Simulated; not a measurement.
# As2O6Ba6B2, PBE: a self-consistent calculation at fixed positions

Program: an electronic-structure code (development build), plane waves with its own PAW datasets. The cell is strained, with displaced atoms. It was generated, and needn't be a real material.

## Input

Lengths are in Å, energies in eV and positions fractional. Keys for the starting density, mixing and convergence are left out.

```yaml
crystal:
  lattice:
    - [5.544655, -0.049318, 0.126158]
    - [-2.815038, 4.741343, -0.120727]
    - [0.31051, -0.16384, 13.734607]
  atoms:
    - { symbol: As, position: [0.992579, 0.991831, 0.000971] }
    - { symbol: As, position: [0.999808, 0.003284, 0.501597] }
    - { symbol: O, position: [0.518389, 0.035, 0.25121] }
    - { symbol: O, position: [0.476141, 0.522587, 0.748709] }
    - { symbol: O, position: [0.956933, 0.475633, 0.25034] }
    - { symbol: O, position: [0.471802, 0.947161, 0.75164] }
    - { symbol: O, position: [0.526024, 0.479475, 0.251831] }
    - { symbol: O, position: [0.041573, 0.517857, 0.750124] }
    - { symbol: Ba, position: [0.335878, 0.666787, 0.098171] }
    - { symbol: Ba, position: [0.663007, 0.328586, 0.598957] }
    - { symbol: Ba, position: [0.340416, 0.668843, 0.400885] }
    - { symbol: Ba, position: [0.675273, 0.328943, 0.900815] }
    - { symbol: B, position: [0.326218, 0.657477, 0.749125] }
    - { symbol: B, position: [0.664265, 0.338038, 0.250709] }
    - { symbol: Ba, position: [0.005513, 0.007437, 0.250044] }
    - { symbol: Ba, position: [0.997478, 0.001083, 0.748147] }
kpoints:
  mp_grid: { grid: [4, 4, 2], shift: [0.5, 0.5, 0.5] }
magnetization:
  spin_polarized: false
scf:
  occupations: { method: fermi_dirac }
  lower_state_search: "off"
hamiltonian:
  pseudopotentials: { kind: paw }
  xc: pbe
basis:
  ecutwfc: 420
```

## Result

- Free energy: -49147.5537 eV per cell, -3071.7221 eV per atom (its zero depends on the PAW datasets)
- Energy extrapolated to zero smearing: -49147.5535 eV per cell
- Valence electrons: 132
- k-points at the start of the run: 16
- Spin: not polarised

Electrons near each atom are the smooth valence density's integral over a sphere (radii in Å: As 1.40, O 0.95, Ba 1.40, B 1.15). The spheres may overlap, only waves up to 11 Å⁻¹ are summed, and the values aren't ionic charges.

| Atom | Electrons |
|---|---|
| As 1 | 14.04 |
| As 2 | 14.04 |
| O 3 | 5.81 |
| O 4 | 5.86 |
| O 5 | 5.84 |
| O 6 | 5.87 |
| O 7 | 5.89 |
| O 8 | 5.89 |
| Ba 9 | 7.37 |
| Ba 10 | 7.37 |
| Ba 11 | 7.37 |
| Ba 12 | 7.37 |
| B 13 | 5.56 |
| B 14 | 5.24 |
| Ba 15 | 7.42 |
| Ba 16 | 7.42 |

Long-wave Fourier components of the smooth valence density, as the integral over the cell of the density times exp(-iG·r), in electrons:

| h k l | d, Å | Re | Im |
|---|---|---|---|
| 0 0 1 | 13.721 | -0.22 | 0.10 |
| 0 0 2 | 6.861 | -17.4 | -0.32 |
| 1 -1 0 | 4.813 | 12.6 | 1.30 |
| 1 0 0 | 4.741 | 12.7 | 0.50 |
| 0 1 0 | 4.715 | 12.9 | 0.36 |
| 1 -1 1 | 4.616 | 2.05 | -0.47 |
| 0 0 3 | 4.574 | 0.66 | 0.10 |
| 1 0 1 | 4.519 | -2.30 | 1.07 |
| 0 1 -1 | 4.492 | -2.77 | 1.00 |
| 1 -1 -1 | 4.471 | -2.96 | 0.18 |
| 1 0 -1 | 4.445 | 3.08 | 0.22 |
| 0 1 1 | 4.427 | 2.66 | 0.86 |
| 1 -1 2 | 4.038 | 22.4 | -1.17 |
| 1 0 2 | 3.950 | 22.1 | 0.45 |

This state isn't known to be the ground state.
